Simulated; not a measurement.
# TbGeS4Li2, r2SCAN: a self-consistent calculation at fixed positions

Program: an electronic-structure code (development build), plane waves with its own PAW datasets. The cell is a known structure type with other elements put in, at an estimated volume. It was generated, and needn't be a real material.

## Input

Lengths are in Å, energies in eV and positions fractional. Keys for the starting density, mixing and convergence are left out.

```yaml
crystal:
  lattice:
    - [-3.20562858, 3.20562858, 3.769541]
    - [3.20562858, -3.20562858, 3.769541]
    - [3.20562858, 3.20562858, -3.769541]
  atoms:
    - { symbol: Tb, position: [0.0, 0.0, 0.0], spin: 6.0 }
    - { symbol: Ge, position: [0.5, 0.5, 0.0] }
    - { symbol: S, position: [0.46722, 0.46722, 0.60724] }
    - { symbol: S, position: [0.53278, 0.14002, 0.0] }
    - { symbol: S, position: [0.85998, 0.85998, 0.39276] }
    - { symbol: S, position: [0.14002, 0.53278, 0.0] }
    - { symbol: Li, position: [0.75, 0.25, 0.5] }
    - { symbol: Li, position: [0.25, 0.75, 0.5] }
kpoints:
  mp_grid: { grid: [4, 4, 4], shift: [0.5, 0.5, 0.5] }
magnetization:
  spin_polarized: true
scf:
  occupations: { method: fermi_dirac }
hamiltonian:
  pseudopotentials: { kind: paw }
  xc: r2scan
basis:
  ecutwfc: 500
```

## Result

- Free energy: -18303.6008 eV per cell, -2287.9501 eV per atom (its zero depends on the PAW datasets)
- Energy extrapolated to zero smearing: -18303.5427 eV per cell
- Valence electrons: 63
- k-points at the start of the run: 32 (the crystal's symmetry wasn't imposed)
- Spin: collinear
- Total spin moment of the cell: about 5.5 μB

Electrons near each atom are the smooth valence density's integral over a sphere (radii in Å: Tb 1.40, Ge 1.40, S 1.32, Li 1.40). The spheres may overlap, only waves up to 11 Å⁻¹ are summed, and the values aren't ionic charges. The spin moments are the program's own, from other spheres that don't overlap.

| Atom | Electrons | Spin moment, μB |
|---|---|---|
| Tb 1 | 16.66 | 5.46 |
| Ge 2 | 13.65 | 0.00 |
| S 3 | 5.50 | -0.01 |
| S 4 | 5.50 | -0.01 |
| S 5 | 5.50 | -0.01 |
| S 6 | 5.50 | -0.01 |
| Li 7 | 2.97 | 0.00 |
| Li 8 | 2.97 | 0.00 |

Long-wave Fourier components of the smooth valence density, as its integral over the cell times exp(-iG·r), in electrons:

| h k l | d, Å | Re | Im |
|---|---|---|---|
| 0 1 -1 | 4.884 | 0.33 | 0.00 |
| 1 0 -1 | 4.884 | 0.33 | 0.00 |
| 1 0 0 | 4.884 | 0.33 | 0.00 |
| 0 1 0 | 4.884 | 0.33 | 0.00 |
| 0 0 1 | 4.533 | 23.5 | 0.00 |
| 1 -1 0 | 4.533 | 23.5 | 0.00 |
| 1 1 -1 | 3.769 | 13.1 | 0.00 |
| 1 -1 1 | 3.206 | 16.6 | 0.00 |
| 1 -1 -1 | 3.206 | 16.6 | 0.00 |
| 1 1 -2 | 2.898 | 23.9 | 7.99 |
| 2 0 -1 | 2.898 | 23.9 | -7.99 |
| 0 2 -1 | 2.898 | 23.9 | -7.99 |
| 1 1 0 | 2.898 | 23.9 | 7.99 |
| 0 1 -2 | 2.680 | 2.84 | -4.42 |

This state isn't known to be the ground state. An open f shell has many self-consistent states, and a run often ends in a higher one.
